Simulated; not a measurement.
# Si6Ag4Li6, PBE: a self-consistent calculation at fixed positions

Program: an electronic-structure code (development build), plane waves with its own PAW datasets. The cell is strained, with displaced atoms. It was generated, and needn't be a real material.

## Input

Lengths are in Å, energies in eV and positions fractional. Keys for the starting density, mixing and convergence are left out.

```yaml
crystal:
  lattice:
    - [5.997675, -0.114604, -0.177898]
    - [-0.114604, 6.120826, -0.067677]
    - [-0.1811, -0.068895, 6.176469]
  atoms:
    - { symbol: Si, position: [0.27265, 0.230559, 0.250451] }
    - { symbol: Si, position: [0.254839, 0.238724, 0.763064] }
    - { symbol: Si, position: [0.8008, 0.756949, 0.750699] }
    - { symbol: Si, position: [0.741288, 0.766979, 0.250755] }
    - { symbol: Ag, position: [0.98818, 0.02581, 0.989529] }
    - { symbol: Ag, position: [0.467084, 0.989747, 0.49566] }
    - { symbol: Ag, position: [0.525769, 0.521677, 0.003454] }
    - { symbol: Ag, position: [0.998467, 0.522512, 0.503046] }
    - { symbol: Li, position: [0.956065, 0.015162, 0.532207] }
    - { symbol: Li, position: [0.464041, 0.963339, 0.013701] }
    - { symbol: Li, position: [0.506129, 0.476628, 0.492186] }
    - { symbol: Li, position: [0.988188, 0.491939, 0.988483] }
    - { symbol: Si, position: [0.233443, 0.760187, 0.23974] }
    - { symbol: Si, position: [0.756632, 0.225097, 0.74279] }
    - { symbol: Li, position: [0.749888, 0.223557, 0.255381] }
    - { symbol: Li, position: [0.248527, 0.731373, 0.719242] }
kpoints:
  mp_grid: { grid: [3, 3, 3], shift: [0.0, 0.0, 0.5] }
magnetization:
  spin_polarized: false
scf:
  occupations: { method: fermi_dirac }
  lower_state_search: "off"
hamiltonian:
  pseudopotentials: { kind: paw }
  xc: pbe
basis:
  ecutwfc: 420
```

## Result

- Free energy: -35403.8475 eV per cell, -2212.7405 eV per atom (its zero depends on the PAW datasets)
- Energy extrapolated to zero smearing: -35403.7927 eV per cell
- Valence electrons: 118
- k-points at the start of the run: 14
- Spin: not polarised

Electrons near each atom are the smooth valence density's integral over a sphere (radii in Å: Si 1.40, Ag 1.40, Li 1.40). The spheres may overlap, only waves up to 11 Å⁻¹ are summed, and the values aren't ionic charges.

| Atom | Electrons |
|---|---|
| Si 1 | 3.31 |
| Si 2 | 3.26 |
| Si 3 | 3.42 |
| Si 4 | 3.34 |
| Ag 5 | 18.50 |
| Ag 6 | 18.41 |
| Ag 7 | 18.26 |
| Ag 8 | 18.28 |
| Li 9 | 3.31 |
| Li 10 | 3.14 |
| Li 11 | 2.95 |
| Li 12 | 3.03 |
| Si 13 | 3.32 |
| Si 14 | 3.37 |
| Li 15 | 2.90 |
| Li 16 | 3.09 |

Long-wave Fourier components of the smooth valence density, as its integral over the cell times exp(-iG·r), in electrons:

| h k l | d, Å | Re | Im |
|---|---|---|---|
| 0 0 1 | 6.167 | -0.29 | 0.92 |
| 0 1 0 | 6.116 | 1.78 | 2.96 |
| 1 0 0 | 5.987 | 1.20 | 0.98 |
| 1 0 -1 | 4.429 | 0.03 | 1.61 |
| 0 1 -1 | 4.396 | -0.43 | -3.04 |
| 1 -1 0 | 4.364 | -0.50 | -1.27 |
| 0 1 1 | 4.292 | -0.13 | -2.75 |
| 1 1 0 | 4.198 | 0.49 | -6.69 |
| 1 0 1 | 4.173 | 0.02 | 9.32 |
| 1 -1 -1 | 3.607 | 48.8 | 5.50 |
| 1 1 -1 | 3.568 | 47.1 | -6.47 |
| 1 -1 1 | 3.519 | 47.3 | 7.54 |
| 1 1 1 | 3.380 | 44.4 | -4.06 |
| 0 0 2 | 3.083 | 48.1 | 0.02 |

This state isn't known to be the ground state.
